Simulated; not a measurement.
# Ni3InO, PBE: a self-consistent calculation at fixed positions

Program: an electronic-structure code (development build), plane waves with its own PAW datasets. The cell is a known structure type with other elements put in, then strained and with its atoms displaced. It was generated, and needn't be a real material.

## Input

Lengths are in Å, energies in eV and positions fractional. Keys for the starting density, mixing and convergence are left out.

```yaml
crystal:
  lattice:
    - [3.95349, 0.013485, 0.001397]
    - [0.013485, 3.955905, -0.016896]
    - [0.001397, -0.016896, 3.946195]
  atoms:
    - { symbol: Ni, position: [0.034413, 0.530541, 0.470762] }
    - { symbol: Ni, position: [0.416405, 0.035534, 0.52174] }
    - { symbol: Ni, position: [0.523642, 0.446193, 0.929949] }
    - { symbol: In, position: [0.946427, 0.045023, 0.949051] }
    - { symbol: O, position: [0.538811, 0.494952, 0.448199] }
kpoints:
  mp_grid: { grid: [5, 5, 5], shift: [0.5, 0.0, 0.0] }
magnetization:
  spin_polarized: false
scf:
  occupations: { method: cold, width: 0.0364 }
  lower_state_search: "off"
hamiltonian:
  pseudopotentials: { kind: paw }
  xc: pbe
basis:
  ecutwfc: 420
```

## Result

- Free energy: -23681.9238 eV per cell, -4736.3848 eV per atom (its zero depends on the PAW datasets)
- Energy extrapolated to zero smearing: -23681.9237 eV per cell
- Valence electrons: 73
- k-points at the start of the run: 63
- Spin: not polarised

Electrons near each atom are the smooth valence density's integral over a sphere (radii in Å: Ni 1.38, In 1.40, O 0.95). The spheres may overlap, only waves up to 11 Å⁻¹ are summed, and the values aren't ionic charges.

| Atom | Electrons |
|---|---|
| Ni 1 | 17.84 |
| Ni 2 | 17.93 |
| Ni 3 | 17.99 |
| In 4 | 11.70 |
| O 5 | 5.71 |

Long-wave Fourier components of the smooth valence density, as its integral over the cell times exp(-iG·r), in electrons:

| h k l | d, Å | Re | Im |
|---|---|---|---|
| 0 1 0 | 3.956 | -10.4 | -8.27 |
| 1 0 0 | 3.953 | -9.32 | -4.39 |
| 0 0 1 | 3.946 | -12.1 | 7.14 |
| 1 1 0 | 2.806 | -0.66 | 3.28 |
| 0 1 -1 | 2.806 | -4.25 | -7.64 |
| 1 0 1 | 2.794 | -3.93 | 6.30 |
| 1 0 -1 | 2.792 | -2.23 | 18.4 |
| 1 -1 0 | 2.787 | -1.49 | -11.9 |
| 0 1 1 | 2.782 | 2.38 | -3.01 |
| 1 1 -1 | 2.293 | 34.0 | -4.08 |
| 1 -1 1 | 2.283 | 32.4 | 12.3 |
| 1 1 1 | 2.281 | 33.9 | 7.83 |
| 1 -1 -1 | 2.269 | 27.9 | 0.95 |
| 0 2 0 | 1.978 | 34.0 | -4.25 |

This state isn't known to be the ground state.
